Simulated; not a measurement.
# Cr2Te2, PBE +U: a self-consistent calculation at fixed positions

Program: an electronic-structure code (development build), plane waves with its own PAW datasets. The cell is a known structure type with other elements put in, at an estimated volume. It was generated, and needn't be a real material.

## Input

Lengths are in Å, energies in eV and positions fractional. Keys for the starting density, mixing and convergence are left out.

```yaml
crystal:
  lattice:
    - [5.9261294, 2.9630647, 2.9630647]
    - [2.9630647, 5.9261294, 2.9630647]
    - [2.9630647, 2.9630647, 5.9261294]
  atoms:
    - { symbol: Cr, position: [0.0, 0.0, 0.0], spin: 4.0 }
    - { symbol: Cr, position: [0.5, 0.5, 0.5], spin: 4.0 }
    - { symbol: Te, position: [0.25, 0.25, 0.25] }
    - { symbol: Te, position: [0.75, 0.75, 0.75] }
kpoints:
  mp_grid: { grid: [5, 5, 5], shift: [0.5, 0.5, 0.5] }
magnetization:
  spin_polarized: true
scf:
  occupations: { method: gaussian, width: 0.0125 }
hamiltonian:
  pseudopotentials: { kind: paw }
  xc: pbe
  hubbard:
    projectors: all-electron-ortho-atomic
    sites: [{ species: Cr, l: d, u_eff: 4.1 }]
basis:
  ecutwfc: 420
```

## Result

- Free energy: -20712.5360 eV per cell, -5178.1340 eV per atom (its zero depends on the PAW datasets)
- Energy extrapolated to zero smearing: -20712.5358 eV per cell
- Valence electrons: 60
- k-points at the start of the run: 19
- Spin: collinear
- Total spin moment of the cell: about 8.0 μB

Electrons near each atom are the smooth valence density's integral over a sphere (radii in Å: Cr 1.40, Te 1.40). The spheres may overlap, only waves up to 11 Å⁻¹ are summed, and the values aren't ionic charges. The spin moments are the program's own, from other spheres that don't overlap.

| Atom | Electrons | Spin moment, μB |
|---|---|---|
| Cr 1 | 12.88 | 4.12 |
| Cr 2 | 12.88 | 4.12 |
| Te 3 | 14.12 | -0.36 |
| Te 4 | 14.12 | -0.36 |

Long-wave Fourier components of the smooth valence density, as its integral over the cell times exp(-iG·r), in electrons:

| h k l | d, Å | Re | Im |
|---|---|---|---|
| 2 2 2 | 3.421 | -0.60 | 0.00 |
| 0 1 1 | 3.421 | -0.61 | 0.00 |
| 1 0 1 | 3.421 | -0.61 | 0.00 |
| 1 1 0 | 3.421 | -0.61 | 0.00 |
| 1 1 2 | 2.963 | 37.2 | 0.00 |
| 1 2 1 | 2.963 | 37.2 | 0.00 |
| 2 1 1 | 2.963 | 37.2 | 0.00 |
| 2 3 3 | 2.095 | 26.8 | 0.00 |
| 0 1 -1 | 2.095 | 26.8 | 0.00 |
| 1 0 -1 | 2.095 | 26.8 | 0.00 |
| 1 -1 0 | 2.095 | 26.8 | 0.00 |
| 3 2 3 | 2.095 | 26.8 | 0.00 |
| 3 3 2 | 2.095 | 26.8 | 0.00 |
| 1 3 2 | 1.787 | 1.71 | 0.00 |

This state isn't known to be the ground state.
